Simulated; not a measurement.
# Al6Ni4Gd2, PBE: a self-consistent calculation at fixed positions

Program: an electronic-structure code (development build), plane waves with its own PAW datasets. The cell is a known structure type with other elements put in, then strained and with its atoms displaced. It was generated, and needn't be a real material.

## Input

Lengths are in Å, energies in eV and positions fractional. Keys for the starting density, mixing and convergence are left out.

```yaml
crystal:
  lattice:
    - [5.071506, 3.644836, 0.028559]
    - [5.106155, -3.68983, -0.15138]
    - [0.062025, -0.118001, -5.200665]
  atoms:
    - { symbol: Al, position: [0.477014, 0.935163, 0.746282] }
    - { symbol: Al, position: [0.531844, 0.069532, 0.270375] }
    - { symbol: Al, position: [0.918306, 0.475417, 0.253296] }
    - { symbol: Al, position: [0.09148, 0.5092, 0.746354] }
    - { symbol: Ni, position: [0.213866, 0.195238, 0.004727] }
    - { symbol: Ni, position: [0.788096, 0.792687, 0.50713] }
    - { symbol: Ni, position: [0.806483, 0.804505, 0.997379] }
    - { symbol: Ni, position: [0.194739, 0.190045, 0.504342] }
    - { symbol: Al, position: [0.066198, 0.95081, 0.74078] }
    - { symbol: Al, position: [0.921109, 0.067847, 0.260259] }
    - { symbol: Gd, position: [0.660601, 0.343378, 0.735593] }
    - { symbol: Gd, position: [0.365544, 0.657775, 0.256651] }
kpoints:
  mp_grid: { grid: [3, 3, 4], shift: [0.5, 0.5, 0.5] }
magnetization:
  spin_polarized: false
scf:
  occupations: { method: fermi_dirac }
  lower_state_search: "off"
hamiltonian:
  pseudopotentials: { kind: paw }
  xc: pbe
basis:
  ecutwfc: 420
```

## Result

- Free energy: -45240.6403 eV per cell, -3770.0534 eV per atom (its zero depends on the PAW datasets)
- Energy extrapolated to zero smearing: -45239.7297 eV per cell
- Valence electrons: 126
- k-points at the start of the run: 18
- Spin: not polarised

Electrons near each atom are the smooth valence density's integral over a sphere (radii in Å: Al 1.40, Ni 1.38, Gd 1.40). The spheres may overlap, only waves up to 11 Å⁻¹ are summed, and the values aren't ionic charges.

| Atom | Electrons |
|---|---|
| Al 1 | 2.62 |
| Al 2 | 2.61 |
| Al 3 | 2.45 |
| Al 4 | 2.44 |
| Ni 5 | 18.00 |
| Ni 6 | 18.08 |
| Ni 7 | 17.96 |
| Ni 8 | 18.17 |
| Al 9 | 2.52 |
| Al 10 | 2.48 |
| Gd 11 | 15.86 |
| Gd 12 | 15.83 |

Long-wave Fourier components of the smooth valence density, as its integral over the cell times exp(-iG·r), in electrons:

| h k l | d, Å | Re | Im |
|---|---|---|---|
| 0 1 0 | 5.970 | 8.44 | 0.16 |
| 1 0 0 | 5.923 | 4.00 | 1.58 |
| 0 0 1 | 5.195 | -2.52 | 0.94 |
| 1 1 0 | 5.088 | -25.9 | -3.70 |
| 0 1 1 | 4.024 | 19.7 | 0.37 |
| 1 0 -1 | 3.954 | 19.5 | -3.63 |
| 1 0 1 | 3.860 | -17.5 | 0.32 |
| 0 1 -1 | 3.821 | -16.8 | -0.19 |
| 1 1 1 | 3.679 | -3.21 | 3.53 |
| 1 -1 0 | 3.664 | 48.6 | -0.95 |
| 1 1 -1 | 3.593 | 0.45 | 4.87 |
| 1 2 0 | 3.088 | -54.1 | -1.24 |
| 2 1 0 | 3.068 | -55.5 | 1.56 |
| 1 -1 -1 | 3.063 | -19.5 | -0.72 |

This state isn't known to be the ground state.
